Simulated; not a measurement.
# Pb2Se8, LDA with spin-orbit coupling: a self-consistent calculation at fixed positions

Program: an electronic-structure code (development build), plane waves with its own PAW datasets. The cell is a known structure type with other elements put in, then strained and with its atoms displaced. It was generated, and needn't be a real material.

## Input

Lengths are in Å, energies in eV and positions fractional. Keys for the starting density, mixing and convergence are left out.

```yaml
crystal:
  lattice:
    - [0.075091, 5.270373, 0.026535]
    - [2.460675, -2.571184, 5.221408]
    - [7.602046, 2.7189, -5.312527]
  atoms:
    - { symbol: Pb, position: [0.250469, 0.746847, 0.76137] }
    - { symbol: Pb, position: [0.751886, 0.249778, 0.251721] }
    - { symbol: Se, position: [0.890337, 0.44686, 0.682604] }
    - { symbol: Se, position: [0.133299, 0.082097, 0.822923] }
    - { symbol: Se, position: [0.126738, 0.571341, 0.309803] }
    - { symbol: Se, position: [0.84791, 0.931056, 0.199152] }
    - { symbol: Se, position: [0.388439, 0.701687, 0.941271] }
    - { symbol: Se, position: [0.654537, 0.825634, 0.554643] }
    - { symbol: Se, position: [0.630641, 0.305243, 0.047043] }
    - { symbol: Se, position: [0.357518, 0.181335, 0.434871] }
kpoints:
  mp_grid: { grid: [4, 3, 2], shift: [0.5, 0.0, 0.0] }
magnetization:
  noncollinear: true
  spin_orbit: true
scf:
  occupations: { method: fermi_dirac, width: 0.0102 }
hamiltonian:
  pseudopotentials: { kind: paw_fr }
  xc: lda
basis:
  ecutwfc: 420
```

## Result

- Free energy: -66333.3699 eV per cell, -6633.3370 eV per atom (its zero depends on the PAW datasets)
- Energy extrapolated to zero smearing: -66333.3670 eV per cell
- Valence electrons: 156
- k-points at the start of the run: 12
- Spin: spinor wavefunctions, with every site's spin moment under 0.01 μB

Electrons near each atom are the smooth valence density's integral over a sphere (radii in Å: Pb 1.40, Se 1.40). The spheres may overlap, only waves up to 11 Å⁻¹ are summed, and the values aren't ionic charges.

| Atom | Electrons |
|---|---|
| Pb 1 | 12.89 |
| Pb 2 | 12.94 |
| Se 3 | 15.01 |
| Se 4 | 14.92 |
| Se 5 | 14.94 |
| Se 6 | 15.13 |
| Se 7 | 15.09 |
| Se 8 | 14.77 |
| Se 9 | 14.83 |
| Se 10 | 14.94 |

Long-wave Fourier components of the smooth valence density, as its integral over the cell times exp(-iG·r), in electrons:

| h k l | d, Å | Re | Im |
|---|---|---|---|
| 0 0 1 | 9.119 | 0.91 | -0.99 |
| 0 1 0 | 5.717 | 2.17 | 0.38 |
| 0 1 -1 | 5.257 | 17.9 | 1.19 |
| 1 0 0 | 4.730 | 1.22 | 1.68 |
| 1 -1 1 | 4.691 | -1.85 | 0.83 |
| 1 0 1 | 4.612 | 16.5 | -0.29 |
| 0 0 2 | 4.560 | -17.4 | 6.21 |
| 0 1 1 | 4.515 | -17.2 | -2.67 |
| 1 -1 0 | 4.491 | -20.0 | 2.92 |
| 1 -1 2 | 3.911 | 20.8 | -0.61 |
| 0 1 -2 | 3.898 | 1.29 | -4.70 |
| 1 0 -1 | 3.880 | -23.6 | -2.12 |
| 1 0 2 | 3.692 | 2.04 | -0.32 |
| 1 -1 -1 | 3.586 | -5.02 | 0.19 |

This state isn't known to be the ground state.
